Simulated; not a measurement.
# S4Cu2Al2, PBE: a self-consistent calculation at fixed positions

Program: an electronic-structure code (development build), plane waves with its own PAW datasets. The cell is a known structure type with other elements put in, at an estimated volume. It was generated, and needn't be a real material.

## Input

Lengths are in Å, energies in eV and positions fractional. Keys for the starting density, mixing and convergence are left out.

```yaml
crystal:
  lattice:
    - [0.0, 5.376127, 0.0]
    - [5.376127, 0.0, 0.0]
    - [2.688064, 2.688064, -5.309555]
  atoms:
    - { symbol: S, position: [0.375, 0.375, 0.75] }
    - { symbol: S, position: [0.625, 0.125, 0.25] }
    - { symbol: S, position: [0.875, 0.875, 0.75] }
    - { symbol: S, position: [0.125, 0.625, 0.25] }
    - { symbol: Cu, position: [0.0, 0.0, 0.0] }
    - { symbol: Cu, position: [0.75, 0.25, 0.5] }
    - { symbol: Al, position: [0.5, 0.5, 0.0] }
    - { symbol: Al, position: [0.25, 0.75, 0.5] }
kpoints:
  mp_grid: { grid: [4, 4, 4], shift: [0.0, 0.0, 0.5] }
magnetization:
  spin_polarized: false
scf:
  occupations: { method: fermi_dirac }
  lower_state_search: "off"
hamiltonian:
  pseudopotentials: { kind: paw }
  xc: pbe
basis:
  ecutwfc: 420
```

## Result

- Free energy: -17940.0868 eV per cell, -2242.5109 eV per atom (its zero depends on the PAW datasets)
- Energy extrapolated to zero smearing: -17940.0868 eV per cell
- Valence electrons: 68
- k-points at the start of the run: 11
- Spin: not polarised

Electrons near each atom are the smooth valence density's integral over a sphere (radii in Å: S 1.32, Cu 1.40, Al 1.40). The spheres may overlap, only waves up to 11 Å⁻¹ are summed, and the values aren't ionic charges.

| Atom | Electrons |
|---|---|
| S 1 | 5.50 |
| S 2 | 5.50 |
| S 3 | 5.50 |
| S 4 | 5.50 |
| Cu 5 | 18.75 |
| Cu 6 | 18.75 |
| Al 7 | 2.30 |
| Al 8 | 2.30 |

Long-wave Fourier components of the smooth valence density, as its integral over the cell times exp(-iG·r), in electrons:

| h k l | d, Å | Re | Im |
|---|---|---|---|
| 0 1 0 | 4.796 | 15.5 | -15.5 |
| 0 1 1 | 4.796 | 15.5 | 15.5 |
| 1 0 0 | 4.796 | 15.5 | 15.5 |
| 1 0 1 | 4.796 | 15.5 | -15.5 |
| 1 1 0 | 3.091 | 30.5 | 11.1 |
| 1 1 2 | 3.091 | 30.5 | -11.1 |
| 1 -1 1 | 3.091 | 30.5 | 11.1 |
| 1 -1 -1 | 3.091 | 30.5 | -11.1 |
| 0 1 2 | 2.956 | 14.1 | -14.1 |
| 1 0 2 | 2.956 | 14.1 | 14.1 |
| 0 1 -1 | 2.956 | 14.1 | 14.1 |
| 1 0 -1 | 2.956 | 14.1 | -14.1 |
| 0 2 1 | 2.688 | 19.6 | 0.00 |
| 2 0 1 | 2.688 | 19.6 | 0.00 |

This state isn't known to be the ground state.
